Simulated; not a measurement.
# NaCd4As3, PBE: a self-consistent calculation at fixed positions

Program: an electronic-structure code (development build), plane waves with its own PAW datasets. The cell is a known structure type with other elements put in, at an estimated volume. It was generated, and needn't be a real material.

## Input

Lengths are in Å, energies in eV and positions fractional. Keys for the starting density, mixing and convergence are left out.

```yaml
crystal:
  lattice:
    - [2.279134, 3.947569, 0.0]
    - [-2.279134, 3.947569, 0.0]
    - [0.0, -2.631713, 11.974916]
  atoms:
    - { symbol: Na, position: [0.5, 0.5, 0.5] }
    - { symbol: Cd, position: [0.09206, 0.09206, 0.27618] }
    - { symbol: Cd, position: [0.90794, 0.90794, 0.72382] }
    - { symbol: Cd, position: [0.3006, 0.3006, 0.9018] }
    - { symbol: Cd, position: [0.6994, 0.6994, 0.0982] }
    - { symbol: As, position: [0.22599, 0.22599, 0.67797] }
    - { symbol: As, position: [0.77401, 0.77401, 0.32203] }
    - { symbol: As, position: [0.0, 0.0, 0.0] }
kpoints:
  mp_grid: { grid: [5, 5, 2], shift: [0.0, 0.0, 0.0] }
magnetization:
  spin_polarized: false
scf:
  occupations: { method: fermi_dirac, width: 0.0138 }
  lower_state_search: "off"
hamiltonian:
  pseudopotentials: { kind: paw }
  xc: pbe
basis:
  ecutwfc: 420
```

## Result

- Free energy: -49074.1994 eV per cell, -6134.2749 eV per atom (its zero depends on the PAW datasets)
- Energy extrapolated to zero smearing: -49074.1990 eV per cell
- Valence electrons: 134
- k-points at the start of the run: 18
- Spin: not polarised

Electrons near each atom are the smooth valence density's integral over a sphere (radii in Å: Na 1.40, Cd 1.40, As 1.40). The spheres may overlap, only waves up to 11 Å⁻¹ are summed, and the values aren't ionic charges.

| Atom | Electrons |
|---|---|
| Na 1 | 8.14 |
| Cd 2 | 18.71 |
| Cd 3 | 18.71 |
| Cd 4 | 18.65 |
| Cd 5 | 18.65 |
| As 6 | 14.03 |
| As 7 | 14.03 |
| As 8 | 13.95 |

Long-wave Fourier components of the smooth valence density, as its integral over the cell times exp(-iG·r), in electrons:

| h k l | d, Å | Re | Im |
|---|---|---|---|
| 0 0 1 | 11.975 | 18.4 | 0.00 |
| 0 0 2 | 5.987 | -17.1 | 0.00 |
| 0 0 3 | 3.992 | 33.8 | 0.00 |
| 1 0 0 | 3.924 | 24.3 | 0.00 |
| 0 1 0 | 3.924 | 24.3 | 0.00 |
| 1 1 -1 | 3.924 | 24.3 | 0.00 |
| 1 0 -1 | 3.856 | -15.8 | 0.00 |
| 0 1 -1 | 3.856 | -15.8 | 0.00 |
| 1 1 0 | 3.856 | -15.8 | 0.00 |
| 1 0 1 | 3.614 | 25.4 | 0.00 |
| 0 1 1 | 3.614 | 25.4 | 0.00 |
| 1 1 -2 | 3.614 | 25.4 | 0.00 |
| 1 0 -2 | 3.460 | -38.6 | 0.00 |
| 0 1 -2 | 3.460 | -38.6 | 0.00 |

This state isn't known to be the ground state.
